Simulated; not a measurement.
# Sb2Hg2P4, r2SCAN with spin-orbit coupling: a self-consistent calculation at fixed positions

Program: an electronic-structure code (development build), plane waves with its own PAW datasets. The cell is a known structure type with other elements put in, at an estimated volume. It was generated, and needn't be a real material.

## Input

Lengths are in Å, energies in eV and positions fractional. Keys for the starting density, mixing and convergence are left out.

```yaml
crystal:
  lattice:
    - [0.0, 5.984183, 0.0]
    - [5.984183, 0.0, 0.0]
    - [2.992092, 2.992092, -5.896503]
  atoms:
    - { symbol: Sb, position: [0.5, 0.5, 0.0] }
    - { symbol: Sb, position: [0.25, 0.75, 0.5] }
    - { symbol: Hg, position: [0.0, 0.0, 0.0] }
    - { symbol: Hg, position: [0.75, 0.25, 0.5] }
    - { symbol: P, position: [0.375, 0.389, 0.75] }
    - { symbol: P, position: [0.611, 0.125, 0.25] }
    - { symbol: P, position: [0.875, 0.861, 0.75] }
    - { symbol: P, position: [0.139, 0.625, 0.25] }
kpoints:
  mp_grid: { grid: [4, 4, 3], shift: [0.0, 0.0, 0.5] }
magnetization:
  noncollinear: true
  spin_orbit: true
scf:
  occupations: { method: fermi_dirac, width: 0.0269 }
hamiltonian:
  pseudopotentials: { kind: paw_fr }
  xc: r2scan
basis:
  ecutwfc: 500
```

## Result

- Free energy: -43615.6059 eV per cell, -5451.9507 eV per atom (its zero depends on the PAW datasets)
- Energy extrapolated to zero smearing: -43615.5999 eV per cell
- Valence electrons: 90
- k-points at the start of the run: 17
- Spin: spinor wavefunctions, with every site's spin moment under 0.01 μB

Electrons near each atom are the smooth valence density's integral over a sphere (radii in Å: Sb 1.40, Hg 1.40, P 1.39). The spheres may overlap, only waves up to 11 Å⁻¹ are summed, and the values aren't ionic charges.

| Atom | Electrons |
|---|---|
| Sb 1 | 13.17 |
| Sb 2 | 13.17 |
| Hg 3 | 18.63 |
| Hg 4 | 18.63 |
| P 5 | 4.50 |
| P 6 | 4.50 |
| P 7 | 4.50 |
| P 8 | 4.50 |

Long-wave Fourier components of the smooth valence density, as its integral over the cell times exp(-iG·r), in electrons:

| h k l | d, Å | Re | Im |
|---|---|---|---|
| 0 1 0 | 5.337 | 4.32 | -4.32 |
| 0 1 1 | 5.337 | 4.32 | 4.32 |
| 1 0 0 | 5.337 | 4.32 | 4.32 |
| 1 0 1 | 5.337 | 4.32 | -4.32 |
| 1 1 0 | 3.438 | 47.1 | 9.17 |
| 1 1 2 | 3.438 | 47.1 | -9.16 |
| 1 -1 1 | 3.438 | 47.1 | 9.16 |
| 1 -1 -1 | 3.438 | 47.1 | -9.16 |
| 0 1 2 | 3.285 | 4.27 | -4.27 |
| 1 0 2 | 3.285 | 4.27 | 4.27 |
| 0 1 -1 | 3.285 | 4.27 | 4.27 |
| 1 0 -1 | 3.285 | 4.27 | -4.27 |
| 0 2 1 | 2.992 | 35.7 | 0.01 |
| 2 0 1 | 2.992 | 35.7 | 0.01 |

This state isn't known to be the ground state.
